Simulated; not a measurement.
# Sb4S6, PBE: a self-consistent calculation at fixed positions

Program: an electronic-structure code (development build), plane waves with its own PAW datasets. The cell is a known structure type with other elements put in, at an estimated volume. It was generated, and needn't be a real material.

## Input

Lengths are in Å, energies in eV and positions fractional. Keys for the starting density, mixing and convergence are left out.

```yaml
crystal:
  lattice:
    - [3.484798, 4.726814, 0.0]
    - [3.484798, -4.726814, 0.0]
    - [0.0, 0.0, -7.125979]
  atoms:
    - { symbol: Sb, position: [0.5732, 0.4268, 0.1629] }
    - { symbol: Sb, position: [0.4268, 0.5732, 0.6629] }
    - { symbol: S, position: [0.0663, 0.3873, 0.0] }
    - { symbol: S, position: [0.9337, 0.6127, 0.5] }
    - { symbol: S, position: [0.6127, 0.9337, 0.0] }
    - { symbol: S, position: [0.3873, 0.0663, 0.5] }
    - { symbol: S, position: [0.7941, 0.2059, 0.8423] }
    - { symbol: S, position: [0.2059, 0.7941, 0.3423] }
    - { symbol: Sb, position: [0.1057, 0.8943, 0.8855] }
    - { symbol: Sb, position: [0.8943, 0.1057, 0.3855] }
kpoints:
  mp_grid: { grid: [3, 3, 3], shift: [0.0, 0.0, 0.0] }
magnetization:
  spin_polarized: false
scf:
  occupations: { method: cold, width: 0.0881 }
  lower_state_search: "off"
hamiltonian:
  pseudopotentials: { kind: paw }
  xc: pbe
basis:
  ecutwfc: 420
```

## Result

- Free energy: -31344.1893 eV per cell, -3134.4189 eV per atom (its zero depends on the PAW datasets)
- Energy extrapolated to zero smearing: -31344.1876 eV per cell
- Valence electrons: 96
- k-points at the start of the run: 8
- Spin: not polarised

Electrons near each atom are the smooth valence density's integral over a sphere (radii in Å: Sb 1.40, S 1.32). The spheres may overlap, only waves up to 11 Å⁻¹ are summed, and the values aren't ionic charges.

| Atom | Electrons |
|---|---|
| Sb 1 | 12.82 |
| Sb 2 | 12.82 |
| S 3 | 5.43 |
| S 4 | 5.43 |
| S 5 | 5.43 |
| S 6 | 5.43 |
| S 7 | 5.73 |
| S 8 | 5.73 |
| Sb 9 | 12.79 |
| Sb 10 | 12.79 |

Long-wave Fourier components of the smooth valence density, as its integral over the cell times exp(-iG·r), in electrons:

| h k l | d, Å | Re | Im |
|---|---|---|---|
| 0 1 0 | 5.610 | 1.23 | 0.00 |
| 1 0 0 | 5.610 | 1.23 | 0.00 |
| 1 -1 0 | 4.727 | 5.34 | 0.00 |
| 0 1 1 | 4.408 | -11.4 | -0.96 |
| 0 1 -1 | 4.408 | 11.4 | -0.96 |
| 1 0 1 | 4.408 | 11.4 | 0.96 |
| 1 0 -1 | 4.408 | -11.4 | 0.96 |
| 1 -1 1 | 3.939 | -4.07 | -9.12 |
| 1 -1 -1 | 3.939 | 4.07 | -9.12 |
| 0 0 2 | 3.563 | 3.94 | 7.93 |
| 1 1 0 | 3.485 | 33.3 | 0.00 |
| 0 1 2 | 3.008 | 9.29 | 28.9 |
| 0 1 -2 | 3.008 | 9.29 | -28.9 |
| 1 0 2 | 3.008 | 9.29 | 28.9 |

This state isn't known to be the ground state.
